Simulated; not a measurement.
# SrInHSi, LDA with spin-orbit coupling: a self-consistent calculation at fixed positions

Program: an electronic-structure code (development build), plane waves with its own PAW datasets. The cell is a known structure type with other elements put in, at an estimated volume, with no exact symmetry. It was generated, and needn't be a real material.

## Input

Lengths are in Å, energies in eV and positions fractional. Keys for the starting density, mixing and convergence are left out.

```yaml
crystal:
  lattice:
    - [2.07783695, 3.73077184, -0.01389908]
    - [-2.24505841, 3.82731646, -0.04567212]
    - [0.03795063, -0.04108148, 5.20869971]
  atoms:
    - { symbol: Sr, position: [0.995357, 0.00902, 0.984896] }
    - { symbol: In, position: [0.668753, 0.674582, 0.537278] }
    - { symbol: H, position: [0.677526, 0.674722, 0.902272] }
    - { symbol: Si, position: [0.329315, 0.334707, 0.449101] }
kpoints:
  mp_grid: { grid: [5, 5, 4], shift: [0.5, 0.5, 0.5] }
magnetization:
  noncollinear: true
  spin_orbit: true
scf:
  occupations: { method: fermi_dirac }
hamiltonian:
  pseudopotentials: { kind: paw_fr }
  xc: lda
basis:
  ecutwfc: 420
```

## Result

- Free energy: -9529.4970 eV per cell, -2382.3743 eV per atom (its zero depends on the PAW datasets)
- Energy extrapolated to zero smearing: -9529.4966 eV per cell
- Valence electrons: 28
- k-points at the start of the run: 50
- Spin: spinor wavefunctions, with every site's spin moment under 0.01 μB

Electrons near each atom are the smooth valence density's integral over a sphere (radii in Å: Sr 1.40, In 1.40, H 0.66, Si 1.40). The spheres may overlap, only waves up to 11 Å⁻¹ are summed, and the values aren't ionic charges.

| Atom | Electrons |
|---|---|
| Sr 1 | 8.01 |
| In 2 | 11.76 |
| H 3 | 0.64 |
| Si 4 | 3.32 |

Long-wave Fourier components of the smooth valence density, as its integral over the cell times exp(-iG·r), in electrons:

| h k l | d, Å | Re | Im |
|---|---|---|---|
| 0 0 1 | 5.208 | -4.83 | 2.80 |
| 0 1 0 | 3.823 | 0.35 | 6.81 |
| 1 1 0 | 3.776 | -0.66 | -6.70 |
| 1 0 0 | 3.680 | 0.11 | 7.04 |
| 0 1 -1 | 3.112 | 10.9 | -5.15 |
| 1 1 -1 | 3.079 | 6.92 | 5.29 |
| 0 1 1 | 3.053 | 6.09 | -5.80 |
| 1 1 1 | 3.035 | 11.1 | 4.09 |
| 1 0 1 | 3.012 | 6.20 | -5.28 |
| 1 0 -1 | 2.999 | 10.6 | -4.42 |
| 0 0 2 | 2.604 | 10.3 | -1.32 |
| 1 2 0 | 2.218 | 9.01 | -0.95 |
| 0 1 -2 | 2.173 | -1.30 | 2.78 |
| 1 -1 0 | 2.160 | 8.58 | 0.43 |

This state isn't known to be the ground state.
